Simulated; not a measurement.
# Hg4Sr4Ca4, a composed functional: a self-consistent calculation at fixed positions

Program: an electronic-structure code (development build), plane waves with its own PAW datasets. The cell is a known structure type with other elements put in, at an estimated volume, with no exact symmetry. It was generated, and needn't be a real material.

## Input

Lengths are in Å, energies in eV and positions fractional. Keys for the starting density, mixing and convergence are left out.

```yaml
crystal:
  lattice:
    - [8.32695894, -0.0050371, 0.00071032]
    - [-0.00307231, 5.05861489, -0.02590594]
    - [0.00081368, -0.04862708, 9.47553449]
  atoms:
    - { symbol: Hg, position: [0.261616, 0.272746, 0.389023] }
    - { symbol: Hg, position: [0.229417, 0.762238, 0.872922] }
    - { symbol: Hg, position: [0.781228, 0.230775, 0.103267] }
    - { symbol: Hg, position: [0.737991, 0.751862, 0.593997] }
    - { symbol: Sr, position: [0.031066, 0.226857, 0.678138] }
    - { symbol: Sr, position: [0.463522, 0.747259, 0.171581] }
    - { symbol: Sr, position: [0.545528, 0.295268, 0.818805] }
    - { symbol: Sr, position: [0.959946, 0.745514, 0.326793] }
    - { symbol: Ca, position: [0.15238, 0.252131, 0.047614] }
    - { symbol: Ca, position: [0.336891, 0.74038, 0.567924] }
    - { symbol: Ca, position: [0.643459, 0.244209, 0.4181] }
    - { symbol: Ca, position: [0.838756, 0.75906, 0.912854] }
kpoints:
  mp_grid: { grid: [2, 4, 2], shift: [0.5, 0.0, 0.0] }
magnetization:
  spin_polarized: false
scf:
  occupations: { method: gaussian, width: 0.1206 }
  lower_state_search: "off"
hamiltonian:
  pseudopotentials: { kind: paw }
  xc: { exchange: rpw86, correlation: lda }
basis:
  ecutwfc: 420
```

## Result

- Free energy: -77888.5636 eV per cell, -6490.7136 eV per atom (its zero depends on the PAW datasets)
- Energy extrapolated to zero smearing: -77888.5203 eV per cell
- Valence electrons: 160
- k-points at the start of the run: 8
- Spin: not polarised

Electrons near each atom are the smooth valence density's integral over a sphere (radii in Å: Hg 1.40, Sr 1.40, Ca 1.40). The spheres may overlap, only waves up to 11 Å⁻¹ are summed, and the values aren't ionic charges.

| Atom | Electrons |
|---|---|
| Hg 1 | 18.67 |
| Hg 2 | 18.69 |
| Hg 3 | 18.68 |
| Hg 4 | 18.69 |
| Sr 5 | 8.04 |
| Sr 6 | 8.01 |
| Sr 7 | 8.02 |
| Sr 8 | 8.02 |
| Ca 9 | 8.47 |
| Ca 10 | 8.49 |
| Ca 11 | 8.47 |
| Ca 12 | 8.49 |

Long-wave Fourier components of the smooth valence density, as its integral over the cell times exp(-iG·r), in electrons:

| h k l | d, Å | Re | Im |
|---|---|---|---|
| 0 0 1 | 9.475 | -1.76 | 2.25 |
| 1 0 0 | 8.327 | 3.13 | 0.41 |
| 1 0 1 | 6.255 | 11.5 | 2.03 |
| 1 0 -1 | 6.254 | 7.66 | -0.77 |
| 0 1 0 | 5.058 | -0.02 | 0.56 |
| 0 0 2 | 4.738 | 15.1 | 4.60 |
| 0 1 -1 | 4.481 | 32.7 | -4.16 |
| 0 1 1 | 4.443 | -26.1 | -2.80 |
| 1 -1 0 | 4.326 | 3.68 | 4.48 |
| 1 1 0 | 4.321 | 3.32 | 2.33 |
| 2 0 0 | 4.163 | -48.2 | 1.04 |
| 1 0 2 | 4.118 | 37.5 | 3.82 |
| 1 0 -2 | 4.117 | -36.5 | 4.30 |
| 1 -1 1 | 3.948 | -23.1 | 1.57 |

This state isn't known to be the ground state.
